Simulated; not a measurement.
# Y4Ni4Sn4, r2SCAN: a self-consistent calculation at fixed positions

Program: an electronic-structure code (development build), plane waves with its own PAW datasets. The cell is a known structure type with other elements put in, then strained and with its atoms displaced. It was generated, and needn't be a real material.

## Input

Lengths are in Å, energies in eV and positions fractional. Keys for the starting density, mixing and convergence are left out.

```yaml
crystal:
  lattice:
    - [7.760472, -0.160197, 0.059798]
    - [-0.16179, 7.509429, -0.106435]
    - [0.036479, -0.06429, 4.456669]
  atoms:
    - { symbol: "Y", position: [0.474934, 0.225953, 0.783634] }
    - { symbol: "Y", position: [0.529962, 0.798298, 0.257973] }
    - { symbol: "Y", position: [0.022972, 0.712049, 0.230527] }
    - { symbol: "Y", position: [0.976535, 0.28483, 0.736515] }
    - { symbol: Ni, position: [0.689492, 0.566667, 0.699752] }
    - { symbol: Ni, position: [0.298079, 0.423398, 0.214199] }
    - { symbol: Ni, position: [0.822945, 0.080312, 0.229421] }
    - { symbol: Ni, position: [0.178372, 0.922984, 0.792923] }
    - { symbol: Sn, position: [0.796018, 0.892269, 0.741074] }
    - { symbol: Sn, position: [0.169261, 0.116698, 0.2827] }
    - { symbol: Sn, position: [0.689256, 0.392677, 0.327757] }
    - { symbol: Sn, position: [0.308414, 0.601344, 0.714568] }
kpoints:
  mp_grid: { grid: [3, 3, 4], shift: [0.5, 0.0, 0.0] }
magnetization:
  spin_polarized: false
scf:
  occupations: { method: fermi_dirac }
  lower_state_search: "off"
hamiltonian:
  pseudopotentials: { kind: paw }
  xc: r2scan
basis:
  ecutwfc: 500
```

## Result

- Free energy: -62980.3960 eV per cell, -5248.3663 eV per atom (its zero depends on the PAW datasets)
- Energy extrapolated to zero smearing: -62980.2837 eV per cell
- Valence electrons: 172
- k-points at the start of the run: 19
- Spin: not polarised

Electrons near each atom are the smooth valence density's integral over a sphere (radii in Å: Y 1.40, Ni 1.38, Sn 1.40). The spheres may overlap, only waves up to 11 Å⁻¹ are summed, and the values aren't ionic charges.

| Atom | Electrons |
|---|---|
| Y 1 | 8.84 |
| Y 2 | 8.80 |
| Y 3 | 8.81 |
| Y 4 | 8.86 |
| Ni 5 | 17.99 |
| Ni 6 | 17.67 |
| Ni 7 | 17.65 |
| Ni 8 | 17.55 |
| Sn 9 | 12.48 |
| Sn 10 | 12.53 |
| Sn 11 | 12.75 |
| Sn 12 | 12.46 |

Long-wave Fourier components of the smooth valence density, as its integral over the cell times exp(-iG·r), in electrons:

| h k l | d, Å | Re | Im |
|---|---|---|---|
| 1 0 0 | 7.755 | 4.21 | 0.81 |
| 0 1 0 | 7.502 | -1.50 | -2.59 |
| 1 -1 0 | 5.508 | 29.3 | 3.12 |
| 1 1 0 | 5.283 | 28.2 | -0.12 |
| 0 0 1 | 4.455 | -3.83 | 0.29 |
| 1 0 1 | 3.888 | 2.57 | -14.3 |
| 0 1 -1 | 3.879 | 35.0 | 1.31 |
| 2 0 0 | 3.877 | -44.9 | -5.27 |
| 1 0 -1 | 3.838 | 5.21 | -7.82 |
| 0 1 1 | 3.784 | -14.8 | -1.94 |
| 0 2 0 | 3.751 | 19.7 | 2.44 |
| 1 -1 1 | 3.518 | 22.8 | 3.10 |
| 2 -1 0 | 3.505 | -4.75 | 0.14 |
| 1 -2 0 | 3.434 | -8.53 | 4.69 |

This state isn't known to be the ground state.
